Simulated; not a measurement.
# CdNa3P2, r2SCAN: a self-consistent calculation at fixed positions

Program: an electronic-structure code (development build), plane waves with its own PAW datasets. The cell is a crystal's, with a point defect. It was generated, and needn't be a real material.

## Input

Lengths are in Å, energies in eV and positions fractional. Keys for the starting density, mixing and convergence are left out.

```yaml
crystal:
  lattice:
    - [2.839994, 4.878488, -0.0004]
    - [-2.842919, 4.880177, -0.005006]
    - [-2.834651, 1.622343, 8.9577]
  atoms:
    - { symbol: Cd, position: [0.006056, 0.957865, 0.977399] }
    - { symbol: Na, position: [0.333855, 0.222311, 0.17402] }
    - { symbol: P, position: [0.126424, 0.79742, 0.240758] }
    - { symbol: P, position: [0.870657, 0.189059, 0.739203] }
    - { symbol: Na, position: [0.18878, 0.627435, 0.58656] }
    - { symbol: Na, position: [0.880215, 0.355121, 0.335002] }
kpoints:
  mp_grid: { grid: [4, 4, 2], shift: [0.5, 0.0, 0.5] }
magnetization:
  spin_polarized: false
scf:
  occupations: { method: gaussian, width: 0.028 }
  lower_state_search: "off"
hamiltonian:
  pseudopotentials: { kind: paw }
  xc: r2scan
total_charge: -1
basis:
  ecutwfc: 500
```

## Result

- Free energy: -14250.3139 eV per cell, -2375.0523 eV per atom (its zero depends on the PAW datasets)
- Energy extrapolated to zero smearing: -14250.3139 eV per cell
- Valence electrons: 58
- k-points at the start of the run: 16
- Spin: not polarised

Electrons near each atom are the smooth valence density's integral over a sphere (radii in Å: Cd 1.40, Na 1.40, P 1.39). The spheres may overlap, only waves up to 11 Å⁻¹ are summed, and the values aren't ionic charges.

| Atom | Electrons |
|---|---|
| Cd 1 | 19.07 |
| Na 2 | 8.18 |
| P 3 | 4.40 |
| P 4 | 4.51 |
| Na 5 | 8.13 |
| Na 6 | 8.16 |

Long-wave Fourier components of the smooth valence density, as its integral over the cell times exp(-iG·r), in electrons:

| h k l | d, Å | Re | Im |
|---|---|---|---|
| 0 0 1 | 8.961 | 11.0 | -7.56 |
| 0 1 1 | 4.830 | 15.1 | 2.46 |
| 1 0 0 | 4.830 | 26.4 | -9.06 |
| 1 1 0 | 4.802 | 19.6 | 6.14 |
| 0 1 0 | 4.617 | 9.74 | -3.47 |
| 1 0 -1 | 4.610 | 12.0 | -2.89 |
| 1 1 1 | 4.585 | 4.29 | 12.5 |
| 0 0 2 | 4.480 | 4.23 | -2.40 |
| 1 0 1 | 3.966 | 6.70 | 1.69 |
| 0 1 2 | 3.962 | 14.2 | 16.6 |
| 1 1 -1 | 3.950 | 14.5 | -6.45 |
| 0 1 -1 | 3.630 | 30.6 | -2.84 |
| 1 0 -2 | 3.624 | 26.5 | -11.2 |
| 1 1 2 | 3.611 | 27.2 | 14.9 |

This state isn't known to be the ground state.
